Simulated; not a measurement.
# B4COCl6, PBE: a self-consistent calculation at fixed positions

Program: an electronic-structure code (development build), plane waves with its own PAW datasets. The cell matches entry 7111137 of the Crystallography Open Database, at 1.025 times its volume per atom.

## Input

Lengths are in Å, energies in eV and positions fractional. Keys for the starting density, mixing and convergence are left out.

```yaml
crystal:
  lattice:
    - [5.621784, 3.245741, 2.54989]
    - [-5.621784, 3.245741, 2.54989]
    - [0.0, -6.491482, 2.54989]
  atoms:
    - { symbol: B, position: [0.3011, 0.301, 0.3011] }
    - { symbol: B, position: [0.3183, 0.3183, 0.0671] }
    - { symbol: B, position: [0.0671, 0.3183, 0.3183] }
    - { symbol: B, position: [0.3183, 0.0671, 0.3183] }
    - { symbol: C, position: [0.5047, 0.5046, 0.5047] }
    - { symbol: O, position: [0.6484, 0.6483, 0.6484] }
    - { symbol: Cl, position: [0.11823, 0.11824, 0.79823] }
    - { symbol: Cl, position: [0.79823, 0.11823, 0.11824] }
    - { symbol: Cl, position: [0.11824, 0.79823, 0.11823] }
    - { symbol: Cl, position: [0.5373, 0.5373, 0.0806] }
    - { symbol: Cl, position: [0.0806, 0.5373, 0.5373] }
    - { symbol: Cl, position: [0.5373, 0.0806, 0.5373] }
kpoints:
  mp_grid: { grid: [3, 3, 3], shift: [0.0, 0.0, 0.0] }
magnetization:
  spin_polarized: false
scf:
  occupations: { method: fermi_dirac }
  lower_state_search: "off"
hamiltonian:
  pseudopotentials: { kind: paw }
  xc: pbe
basis:
  ecutwfc: 420
```

## Result

- Free energy: -7924.6952 eV per cell, -660.3913 eV per atom (its zero depends on the PAW datasets)
- Energy extrapolated to zero smearing: -7924.6952 eV per cell
- Valence electrons: 64
- k-points at the start of the run: 10
- Spin: not polarised

Electrons near each atom are the smooth valence density's integral over a sphere (radii in Å: B 1.15, C 1.06, O 0.95, Cl 1.28). The spheres may overlap, only waves up to 11 Å⁻¹ are summed, and the values aren't ionic charges.

| Atom | Electrons |
|---|---|
| B 1 | 3.71 |
| B 2 | 3.27 |
| B 3 | 3.27 |
| B 4 | 3.27 |
| C 5 | 5.17 |
| O 6 | 6.05 |
| Cl 7 | 6.33 |
| Cl 8 | 6.33 |
| Cl 9 | 6.33 |
| Cl 10 | 6.34 |
| Cl 11 | 6.34 |
| Cl 12 | 6.34 |

Long-wave Fourier components of the smooth valence density, as its integral over the cell times exp(-iG·r), in electrons:

| h k l | d, Å | Re | Im |
|---|---|---|---|
| 0 0 1 | 6.015 | -3.06 | -5.61 |
| 1 0 0 | 6.015 | -3.06 | -5.61 |
| 0 1 0 | 6.015 | -3.06 | -5.61 |
| 1 0 -1 | 5.622 | 8.94 | 0.00 |
| 0 1 -1 | 5.622 | 8.94 | 0.01 |
| 1 -1 0 | 5.622 | 8.94 | -0.01 |
| 1 1 -1 | 4.107 | 7.08 | 4.27 |
| 1 -1 -1 | 4.107 | 7.08 | -4.27 |
| 1 -1 1 | 4.107 | 7.08 | 4.27 |
| 1 1 0 | 3.560 | 1.57 | -0.57 |
| 0 1 1 | 3.560 | 1.57 | -0.57 |
| 1 0 1 | 3.560 | 1.56 | -0.57 |
| 1 0 -2 | 3.317 | -14.2 | -1.82 |
| 2 0 -1 | 3.317 | -14.2 | 1.82 |

This state isn't known to be the ground state.
